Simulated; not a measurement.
# B2O4, HSE06: a self-consistent calculation at fixed positions

Program: an electronic-structure code (development build), plane waves with its own PAW datasets. The cell is a known structure type with other elements put in, at an estimated volume. It was generated, and needn't be a real material.

## Input

Lengths are in Å, energies in eV and positions fractional. Keys for the starting density, mixing and convergence are left out.

```yaml
crystal:
  lattice:
    - [4.318032, 0.0, 0.0]
    - [0.0, 4.318032, 0.0]
    - [0.0, 0.0, 2.506388]
  atoms:
    - { symbol: B, position: [0.0, 0.0, 0.0] }
    - { symbol: B, position: [0.5, 0.5, 0.5] }
    - { symbol: O, position: [0.3018, 0.3018, 0.0] }
    - { symbol: O, position: [0.1982, 0.8018, 0.5] }
    - { symbol: O, position: [0.6982, 0.6982, 0.0] }
    - { symbol: O, position: [0.8018, 0.1982, 0.5] }
kpoints:
  mp_grid: { grid: [3, 3, 5], shift: [0, 0, 0] }
magnetization:
  spin_polarized: false
scf:
  occupations: { method: fermi_dirac, width: 0.1345 }
hamiltonian:
  pseudopotentials: { kind: paw }
  xc: hse06
basis:
  ecutwfc: 420
```

## Result

The hybrid ran on the mesh above. Its free energy and density were then corrected to a 4×4×7 mesh, by adding the change that a PBE run showed between the two meshes.

- Free energy: -2572.0659 eV per cell, -428.6777 eV per atom (its zero depends on the PAW datasets)
- Valence electrons: 30
- k-points at the start of the run: 9
- Spin: not polarised

Electrons near each atom are the smooth valence density's integral over a sphere (radii in Å: B 1.15, O 0.95). The spheres may overlap, only waves up to 11 Å⁻¹ are summed, and the values aren't ionic charges.

| Atom | Electrons |
|---|---|
| B 1 | 2.95 |
| B 2 | 2.95 |
| O 3 | 5.59 |
| O 4 | 5.59 |
| O 5 | 5.59 |
| O 6 | 5.59 |

Long-wave Fourier components of the smooth valence density, as its integral over the cell times exp(-iG·r), in electrons:

| h k l | d, Å | Re | Im |
|---|---|---|---|
| 1 1 0 | 3.053 | 3.94 | 0.00 |
| 1 -1 0 | 3.053 | 3.94 | 0.00 |
| 0 1 1 | 2.168 | -3.25 | 0.00 |
| 0 1 -1 | 2.168 | -3.25 | 0.00 |
| 1 0 1 | 2.168 | -3.25 | 0.00 |
| 1 0 -1 | 2.168 | -3.25 | 0.00 |
| 0 2 0 | 2.159 | -9.44 | 0.00 |
| 2 0 0 | 2.159 | -9.44 | 0.00 |
| 1 1 1 | 1.937 | -10.1 | 0.00 |
| 1 1 -1 | 1.937 | -10.1 | 0.00 |
| 1 -1 1 | 1.937 | 10.1 | 0.00 |
| 1 -1 -1 | 1.937 | 10.1 | 0.00 |
| 1 2 0 | 1.931 | 6.60 | 0.00 |
| 1 -2 0 | 1.931 | -6.60 | 0.00 |

This state isn't known to be the ground state.
